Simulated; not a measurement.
# Mn4Pd8Sb4, PBE: a self-consistent calculation at fixed positions

Program: an electronic-structure code (development build), plane waves with its own PAW datasets. The cell is strained, with displaced atoms. It was generated, and needn't be a real material.

## Input

Lengths are in Å, energies in eV and positions fractional. Keys for the starting density, mixing and convergence are left out.

```yaml
crystal:
  lattice:
    - [-3.072936, 6.613895, 3.101258]
    - [3.273398, -3.329657, 6.448396]
    - [3.22824, 3.36458, 0.04004]
  atoms:
    - { symbol: Mn, position: [0.032229, 0.033044, 0.997518] }
    - { symbol: Mn, position: [0.001534, 0.521869, 0.48282] }
    - { symbol: Mn, position: [0.510374, 0.768998, 0.717495] }
    - { symbol: Mn, position: [0.492004, 0.242731, 0.297079] }
    - { symbol: Pd, position: [0.138612, 0.204342, 0.4567] }
    - { symbol: Pd, position: [0.106977, 0.669558, 0.913023] }
    - { symbol: Pd, position: [0.59901, 0.91679, 0.19457] }
    - { symbol: Pd, position: [0.592773, 0.427225, 0.706693] }
    - { symbol: Pd, position: [0.37127, 0.581626, 0.317491] }
    - { symbol: Pd, position: [0.395539, 0.084705, 0.763722] }
    - { symbol: Pd, position: [0.888936, 0.308515, 0.042248] }
    - { symbol: Pd, position: [0.872146, 0.821581, 0.558395] }
    - { symbol: Sb, position: [0.261429, 0.375875, 0.844149] }
    - { symbol: Sb, position: [0.233439, 0.861536, 0.400591] }
    - { symbol: Sb, position: [0.739345, 0.115675, 0.632205] }
    - { symbol: Sb, position: [0.757315, 0.641715, 0.105983] }
kpoints:
  mp_grid: { grid: [3, 3, 4], shift: [0.0, 0.5, 0.0] }
magnetization:
  spin_polarized: false
scf:
  occupations: { method: fermi_dirac }
  lower_state_search: "off"
hamiltonian:
  pseudopotentials: { kind: paw }
  xc: pbe
basis:
  ecutwfc: 420
```

## Result

- Free energy: -97311.5125 eV per cell, -6081.9695 eV per atom (its zero depends on the PAW datasets)
- Energy extrapolated to zero smearing: -97310.9230 eV per cell
- Valence electrons: 264
- k-points at the start of the run: 19
- Spin: not polarised

Electrons near each atom are the smooth valence density's integral over a sphere (radii in Å: Mn 1.40, Pd 1.40, Sb 1.40). The spheres may overlap, only waves up to 11 Å⁻¹ are summed, and the values aren't ionic charges.

| Atom | Electrons |
|---|---|
| Mn 1 | 14.20 |
| Mn 2 | 14.23 |
| Mn 3 | 14.29 |
| Mn 4 | 14.39 |
| Pd 5 | 17.36 |
| Pd 6 | 17.43 |
| Pd 7 | 17.41 |
| Pd 8 | 17.39 |
| Pd 9 | 17.37 |
| Pd 10 | 17.53 |
| Pd 11 | 17.27 |
| Pd 12 | 17.40 |
| Sb 13 | 13.30 |
| Sb 14 | 13.17 |
| Sb 15 | 13.14 |
| Sb 16 | 13.13 |

Long-wave Fourier components of the smooth valence density, as the integral over the cell of the density times exp(-iG·r), in electrons:

| h k l | d, Å | Re | Im |
|---|---|---|---|
| 0 1 0 | 7.801 | 0.06 | 0.03 |
| 1 0 0 | 7.311 | -4.12 | -6.42 |
| 1 -1 0 | 5.961 | 1.19 | 2.49 |
| 1 1 0 | 4.871 | -11.4 | 5.93 |
| 1 0 1 | 4.497 | 9.95 | 5.88 |
| 0 0 1 | 4.383 | -12.5 | 9.91 |
| 1 -1 1 | 4.005 | 5.40 | 6.71 |
| 0 1 1 | 3.921 | 2.43 | -2.28 |
| 0 2 0 | 3.900 | -12.3 | -6.28 |
| 1 1 1 | 3.794 | -2.57 | -11.2 |
| 1 -2 0 | 3.768 | 10.2 | 7.83 |
| 0 1 -1 | 3.728 | -9.77 | -3.44 |
| 2 0 0 | 3.655 | 19.6 | -4.57 |
| 2 -1 0 | 3.598 | -2.93 | -2.72 |

This state isn't known to be the ground state. Spin polarisation was switched off, and a magnetic state may lie much lower.
